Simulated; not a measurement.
# Se2Ni2, PBE: a self-consistent calculation at fixed positions

Program: an electronic-structure code (development build), plane waves with its own PAW datasets. The cell is a crystal's, with a point defect. It was generated, and needn't be a real material.

## Input

Lengths are in Å, energies in eV and positions fractional. Keys for the starting density, mixing and convergence are left out.

```yaml
crystal:
  lattice:
    - [0.039178, 3.935979, -0.061279]
    - [4.066694, 0.039178, 0.034108]
    - [1.994102, 2.09328, -7.321589]
  atoms:
    - { symbol: Se, position: [0.300735, 0.382182, 0.282637] }
    - { symbol: Se, position: [0.647366, 0.653651, 0.728866] }
    - { symbol: Ni, position: [0.780231, 0.166979, 0.485337] }
    - { symbol: Ni, position: [0.230616, 0.732568, 0.527362] }
kpoints:
  mp_grid: { grid: [5, 5, 3], shift: [0.0, 0.0, 0.5] }
magnetization:
  spin_polarized: false
scf:
  occupations: { method: cold, width: 0.1142 }
  lower_state_search: "off"
hamiltonian:
  pseudopotentials: { kind: paw }
  xc: pbe
basis:
  ecutwfc: 420
```

## Result

- Free energy: -22616.9687 eV per cell, -5654.2422 eV per atom (its zero depends on the PAW datasets)
- Energy extrapolated to zero smearing: -22616.9670 eV per cell
- Valence electrons: 68
- k-points at the start of the run: 38
- Spin: not polarised

Electrons near each atom are the smooth valence density's integral over a sphere (radii in Å: Se 1.40, Ni 1.38). The spheres may overlap, only waves up to 11 Å⁻¹ are summed, and the values aren't ionic charges.

| Atom | Electrons |
|---|---|
| Se 1 | 14.85 |
| Se 2 | 14.88 |
| Ni 3 | 17.48 |
| Ni 4 | 17.37 |

Long-wave Fourier components of the smooth valence density, as its integral over the cell times exp(-iG·r), in electrons:

| h k l | d, Å | Re | Im |
|---|---|---|---|
| 0 0 1 | 7.305 | -38.7 | 1.52 |
| 0 1 0 | 3.934 | -10.5 | 3.74 |
| 0 1 1 | 3.900 | -25.2 | -0.41 |
| 1 0 1 | 3.828 | -20.2 | -2.43 |
| 1 0 0 | 3.770 | -6.54 | -1.98 |
| 0 0 2 | 3.652 | 5.53 | -0.62 |
| 0 1 -1 | 3.147 | 17.0 | -2.18 |
| 1 0 2 | 3.107 | 13.2 | 1.83 |
| 0 1 2 | 3.095 | 31.0 | -0.63 |
| 1 0 -1 | 3.016 | 12.4 | 4.05 |
| 1 1 1 | 2.856 | -4.73 | -5.94 |
| 1 -1 0 | 2.799 | -3.61 | 13.9 |
| 1 1 2 | 2.669 | 24.4 | 4.86 |
| 1 1 0 | 2.651 | 17.2 | 6.68 |

This state isn't known to be the ground state.
